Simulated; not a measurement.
# Th8Te4N8, PBE: a self-consistent calculation at fixed positions

Program: an electronic-structure code (development build), plane waves with its own PAW datasets. The cell is strained, with displaced atoms. It was generated, and needn't be a real material.

## Input

Lengths are in Å, energies in eV and positions fractional. Keys for the starting density, mixing and convergence are left out.

```yaml
crystal:
  lattice:
    - [4.193477, 8.341745, 0.032931]
    - [8.336755, 0.025099, -0.025579]
    - [2.110792, 2.052238, -6.55535]
  atoms:
    - { symbol: Th, position: [0.175447, 0.086746, 0.309639] }
    - { symbol: Th, position: [0.17671, 0.58347, 0.311411] }
    - { symbol: Th, position: [0.672605, 0.338546, 0.315642] }
    - { symbol: Th, position: [0.668764, 0.837163, 0.315025] }
    - { symbol: Th, position: [0.328191, 0.164881, 0.683755] }
    - { symbol: Th, position: [0.329539, 0.668568, 0.680531] }
    - { symbol: Th, position: [0.83244, 0.413831, 0.690726] }
    - { symbol: Th, position: [0.824999, 0.915983, 0.68402] }
    - { symbol: Te, position: [0.991199, 0.003298, 0.002059] }
    - { symbol: Te, position: [0.00186, 0.505306, 0.996036] }
    - { symbol: Te, position: [0.500348, 0.250543, 0.007323] }
    - { symbol: Te, position: [0.50608, 0.750028, 0.000372] }
    - { symbol: "N", position: [0.124153, 0.313965, 0.507471] }
    - { symbol: "N", position: [0.123224, 0.810682, 0.504021] }
    - { symbol: "N", position: [0.620329, 0.066698, 0.499817] }
    - { symbol: "N", position: [0.625265, 0.562066, 0.503077] }
    - { symbol: "N", position: [0.376475, 0.438001, 0.504798] }
    - { symbol: "N", position: [0.373172, 0.936647, 0.504771] }
    - { symbol: "N", position: [0.877406, 0.191312, 0.497899] }
    - { symbol: "N", position: [0.879706, 0.685054, 0.49752] }
kpoints:
  mp_grid: { grid: [3, 3, 3], shift: [0.0, 0.0, 0.0] }
magnetization:
  spin_polarized: false
scf:
  occupations: { method: tetrahedron }
  lower_state_search: "off"
hamiltonian:
  pseudopotentials: { kind: paw }
  xc: pbe
basis:
  ecutwfc: 420
```

## Result

- Free energy: -136896.0045 eV per cell, -6844.8002 eV per atom (its zero depends on the PAW datasets)
- Valence electrons: 200
- k-points at the start of the run: 14
- Spin: not polarised

Electrons near each atom are the smooth valence density's integral over a sphere (radii in Å: Th 1.40, Te 1.40, N 1.02). The spheres may overlap, only waves up to 11 Å⁻¹ are summed, and the values aren't ionic charges.

| Atom | Electrons |
|---|---|
| Th 1 | 8.56 |
| Th 2 | 8.58 |
| Th 3 | 8.60 |
| Th 4 | 8.58 |
| Th 5 | 8.63 |
| Th 6 | 8.64 |
| Th 7 | 8.59 |
| Th 8 | 8.58 |
| Te 9 | 14.17 |
| Te 10 | 14.17 |
| Te 11 | 14.17 |
| Te 12 | 14.18 |
| N 13 | 4.90 |
| N 14 | 4.88 |
| N 15 | 4.90 |
| N 16 | 4.89 |
| N 17 | 4.90 |
| N 18 | 4.92 |
| N 19 | 4.87 |
| N 20 | 4.88 |

Long-wave Fourier components of the smooth valence density, as its integral over the cell times exp(-iG·r), in electrons:

| h k l | d, Å | Re | Im |
|---|---|---|---|
| 1 0 0 | 7.964 | -0.49 | 0.74 |
| 0 1 0 | 7.353 | -0.31 | -0.07 |
| 1 1 0 | 6.871 | -0.86 | 0.52 |
| 0 0 1 | 6.560 | -10.6 | -0.12 |
| 1 1 1 | 6.090 | 0.33 | 0.18 |
| 1 0 1 | 5.999 | 0.47 | 2.69 |
| 0 1 1 | 5.308 | -0.35 | -0.39 |
| 1 -1 0 | 4.596 | -0.20 | 0.84 |
| 0 1 -1 | 4.566 | 0.65 | 0.43 |
| 2 1 1 | 4.473 | 0.96 | 0.72 |
| 1 0 -1 | 4.462 | 0.43 | 0.30 |
| 2 1 0 | 4.248 | 0.69 | 1.51 |
| 1 1 -1 | 4.020 | -1.14 | 1.45 |
| 2 0 0 | 3.982 | 20.4 | 0.47 |

This state isn't known to be the ground state.
